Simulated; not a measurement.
# Sr3Zn2N4, r2SCAN: a self-consistent calculation at fixed positions

Program: an electronic-structure code (development build), plane waves with its own PAW datasets. The cell is a crystal's, with a point defect. It was generated, and needn't be a real material.

## Input

Lengths are in Å, energies in eV and positions fractional. Keys for the starting density, mixing and convergence are left out.

```yaml
crystal:
  lattice:
    - [-2.007381, 1.806594, 6.596583]
    - [3.871868, -0.018112, -0.037206]
    - [-0.036223, 7.620574, -0.128338]
  atoms:
    - { symbol: Sr, position: [0.695581, 0.333477, 0.330292] }
    - { symbol: Sr, position: [0.698868, 0.33606, 0.83538] }
    - { symbol: Sr, position: [0.330176, 0.668687, 0.678039] }
    - { symbol: Zn, position: [0.013989, 0.013064, 0.012645] }
    - { symbol: Zn, position: [0.014072, 0.993761, 0.491778] }
    - { symbol: "N", position: [0.291676, 0.189684, 0.933743] }
    - { symbol: "N", position: [0.291332, 0.118026, 0.445406] }
    - { symbol: "N", position: [0.69788, 0.861186, 0.580344] }
    - { symbol: "N", position: [0.722119, 0.85941, 0.072963] }
kpoints:
  mp_grid: { grid: [3, 5, 3], shift: [0.0, 0.5, 0.0] }
magnetization:
  spin_polarized: false
scf:
  occupations: { method: fermi_dirac }
  lower_state_search: "off"
hamiltonian:
  pseudopotentials: { kind: paw }
  xc: r2scan
basis:
  ecutwfc: 500
```

## Result

- Free energy: -18856.2481 eV per cell, -2095.1387 eV per atom (its zero depends on the PAW datasets)
- Energy extrapolated to zero smearing: -18856.1345 eV per cell
- Valence electrons: 74
- k-points at the start of the run: 23
- Spin: not polarised

Electrons near each atom are the smooth valence density's integral over a sphere (radii in Å: Sr 1.40, Zn 1.40, N 1.02). The spheres may overlap, only waves up to 11 Å⁻¹ are summed, and the values aren't ionic charges.

| Atom | Electrons |
|---|---|
| Sr 1 | 8.03 |
| Sr 2 | 8.04 |
| Sr 3 | 8.11 |
| Zn 4 | 11.77 |
| Zn 5 | 11.56 |
| N 6 | 4.60 |
| N 7 | 4.62 |
| N 8 | 4.67 |
| N 9 | 4.63 |

Long-wave Fourier components of the smooth valence density, as its integral over the cell times exp(-iG·r), in electrons:

| h k l | d, Å | Re | Im |
|---|---|---|---|
| 0 0 1 | 7.385 | -3.47 | 6.46 |
| 1 0 0 | 6.606 | 7.49 | 6.30 |
| 1 0 1 | 5.669 | 8.29 | -1.45 |
| 1 0 -1 | 4.412 | -3.26 | 7.47 |
| 1 -1 0 | 3.735 | 17.9 | -4.44 |
| 0 1 0 | 3.696 | 19.5 | -5.38 |
| 0 0 2 | 3.692 | 19.5 | 3.61 |
| 1 0 2 | 3.628 | 17.6 | -6.24 |
| 1 -1 1 | 3.437 | -1.92 | -3.25 |
| 0 1 1 | 3.395 | -4.21 | -7.61 |
| 2 0 1 | 3.339 | -3.28 | -4.82 |
| 2 0 0 | 3.303 | -7.11 | -4.88 |
| 1 -1 -1 | 3.238 | 7.12 | 2.82 |
| 0 1 -1 | 3.222 | 3.21 | -0.22 |

This state isn't known to be the ground state.
